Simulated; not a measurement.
# Cu2F8Na4, r2SCAN: a self-consistent calculation at fixed positions

Program: an electronic-structure code (development build), plane waves with its own PAW datasets. The cell is disordered. It was generated, and needn't be a real material.

## Input

Lengths are in Å, energies in eV and positions fractional. Keys for the starting density, mixing and convergence are left out.

```yaml
crystal:
  lattice:
    - [5.240351, 0.700816, -0.739039]
    - [0.220948, 5.393109, -0.353046]
    - [-1.203687, -0.804737, 6.571175]
  atoms:
    - { symbol: Cu, position: [0.645769, 0.617906, 0.618323] }
    - { symbol: Cu, position: [0.724009, 0.100852, 0.659318] }
    - { symbol: F, position: [0.954669, 0.518604, 0.39658] }
    - { symbol: F, position: [0.20892, 0.273602, 0.563186] }
    - { symbol: F, position: [0.652558, 0.466455, 0.310395] }
    - { symbol: F, position: [0.657316, 0.75763, 0.262683] }
    - { symbol: Na, position: [0.053122, 0.737159, 0.174656] }
    - { symbol: Na, position: [0.349218, 0.190546, 0.258584] }
    - { symbol: Na, position: [0.286944, 0.974242, 0.792747] }
    - { symbol: Na, position: [0.522242, 0.468639, 0.949971] }
    - { symbol: F, position: [0.015165, 0.365837, 0.761949] }
    - { symbol: F, position: [0.035779, 0.672274, 0.820154] }
    - { symbol: F, position: [0.162302, 0.579499, 0.626235] }
    - { symbol: F, position: [0.893871, 0.252079, 0.237175] }
kpoints:
  mp_grid: { grid: [4, 4, 3], shift: [0.5, 0.0, 0.5] }
magnetization:
  spin_polarized: false
scf:
  occupations: { method: fermi_dirac }
  lower_state_search: "off"
hamiltonian:
  pseudopotentials: { kind: paw }
  xc: r2scan
basis:
  ecutwfc: 500
```

## Result

- Free energy: -25671.0462 eV per cell, -1833.6462 eV per atom (its zero depends on the PAW datasets)
- Energy extrapolated to zero smearing: -25670.9620 eV per cell
- Valence electrons: 130
- k-points at the start of the run: 24
- Spin: not polarised

Electrons near each atom are the smooth valence density's integral over a sphere (radii in Å: Cu 1.40, F 0.96, Na 1.40). The spheres may overlap, only waves up to 11 Å⁻¹ are summed, and the values aren't ionic charges.

| Atom | Electrons |
|---|---|
| Cu 1 | 18.27 |
| Cu 2 | 18.11 |
| F 3 | 6.79 |
| F 4 | 6.76 |
| F 5 | 6.86 |
| F 6 | 6.75 |
| Na 7 | 8.26 |
| Na 8 | 8.31 |
| Na 9 | 8.37 |
| Na 10 | 8.30 |
| F 11 | 6.79 |
| F 12 | 6.83 |
| F 13 | 6.80 |
| F 14 | 6.75 |

Long-wave Fourier components of the smooth valence density, as the integral over the cell of the density times exp(-iG·r), in electrons:

| h k l | d, Å | Re | Im |
|---|---|---|---|
| 0 0 1 | 6.296 | -24.7 | 18.3 |
| 0 1 0 | 5.267 | -22.7 | -1.47 |
| 1 0 0 | 5.005 | 1.82 | 17.8 |
| 1 0 -1 | 4.666 | 2.81 | -12.8 |
| 0 1 -1 | 4.354 | 7.52 | 0.71 |
| 1 1 -1 | 3.959 | 17.5 | 1.47 |
| 1 1 0 | 3.883 | -7.88 | -5.67 |
| 0 1 1 | 3.785 | 5.01 | 7.86 |
| 1 0 1 | 3.443 | 0.44 | -15.6 |
| 1 -1 0 | 3.418 | 0.49 | -6.82 |
| 1 -1 -1 | 3.160 | 11.3 | -2.77 |
| 0 0 2 | 3.148 | -35.2 | -20.9 |
| 1 0 -2 | 3.125 | -23.5 | -9.21 |
| 1 1 -2 | 2.991 | -3.41 | 7.59 |

This state isn't known to be the ground state.
